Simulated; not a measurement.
# Pb4Ni6S4, PBE: a self-consistent calculation at fixed positions

Program: an electronic-structure code (development build), plane waves with its own PAW datasets. The cell is a crystal's, with a point defect. It was generated, and needn't be a real material.

## Input

Lengths are in Å, energies in eV and positions fractional. Keys for the starting density, mixing and convergence are left out.

```yaml
crystal:
  lattice:
    - [-0.092368, -6.361982, -4.599891]
    - [-0.088578, 3.130719, -4.528788]
    - [5.377419, 0.002188, 0.110033]
  atoms:
    - { symbol: Pb, position: [0.995814, 0.991942, 0.058836] }
    - { symbol: Pb, position: [0.522052, 0.529343, 0.489371] }
    - { symbol: Pb, position: [0.990959, 0.537275, 0.485208] }
    - { symbol: Pb, position: [0.504913, 0.01324, 0.037384] }
    - { symbol: Ni, position: [0.013386, 0.985116, 0.514101] }
    - { symbol: Ni, position: [0.505544, 0.525718, 0.009853] }
    - { symbol: Ni, position: [0.256918, 0.718875, 0.79] }
    - { symbol: S, position: [0.731628, 0.248151, 0.232237] }
    - { symbol: Ni, position: [0.269153, 0.236782, 0.762111] }
    - { symbol: Ni, position: [0.798399, 0.739656, 0.240836] }
    - { symbol: S, position: [0.204823, 0.503243, 0.078732] }
    - { symbol: Ni, position: [0.709399, 0.02184, 0.639098] }
    - { symbol: S, position: [0.281382, 0.02618, 0.449888] }
    - { symbol: S, position: [0.814163, 0.505858, 0.911337] }
kpoints:
  mp_grid: { grid: [3, 3, 4], shift: [0.0, 0.5, 0.5] }
magnetization:
  spin_polarized: false
scf:
  occupations: { method: fermi_dirac }
  lower_state_search: "off"
hamiltonian:
  pseudopotentials: { kind: paw }
  xc: pbe
basis:
  ecutwfc: 420
```

## Result

- Free energy: -86268.3577 eV per cell, -6162.0255 eV per atom (its zero depends on the PAW datasets)
- Energy extrapolated to zero smearing: -86268.2229 eV per cell
- Valence electrons: 188
- k-points at the start of the run: 18
- Spin: not polarised

Electrons near each atom are the smooth valence density's integral over a sphere (radii in Å: Pb 1.40, Ni 1.38, S 1.32). The spheres may overlap, only waves up to 11 Å⁻¹ are summed, and the values aren't ionic charges.

| Atom | Electrons |
|---|---|
| Pb 1 | 12.20 |
| Pb 2 | 12.07 |
| Pb 3 | 12.26 |
| Pb 4 | 12.21 |
| Ni 5 | 17.97 |
| Ni 6 | 17.74 |
| Ni 7 | 17.91 |
| S 8 | 5.54 |
| Ni 9 | 18.01 |
| Ni 10 | 18.24 |
| S 11 | 5.57 |
| Ni 12 | 17.32 |
| S 13 | 5.63 |
| S 14 | 5.45 |

Long-wave Fourier components of the smooth valence density, as its integral over the cell times exp(-iG·r), in electrons:

| h k l | d, Å | Re | Im |
|---|---|---|---|
| 1 0 0 | 7.847 | 0.01 | 0.93 |
| 0 1 0 | 5.502 | 9.28 | 17.3 |
| 0 0 1 | 5.374 | -1.13 | 14.6 |
| 1 1 0 | 4.549 | 13.3 | 16.9 |
| 1 0 -1 | 4.483 | -59.6 | -1.06 |
| 1 -1 0 | 4.462 | 33.4 | 0.94 |
| 1 0 1 | 4.386 | 7.21 | -18.0 |
| 2 0 0 | 3.924 | -0.87 | 2.36 |
| 0 1 -1 | 3.908 | -27.8 | -5.73 |
| 0 1 1 | 3.784 | -0.23 | 9.60 |
| 1 1 -1 | 3.543 | 9.58 | -14.1 |
| 1 -1 1 | 3.455 | -15.0 | -14.1 |
| 1 -1 -1 | 3.412 | 13.4 | 15.4 |
| 1 1 1 | 3.405 | -5.51 | 3.01 |

This state isn't known to be the ground state.
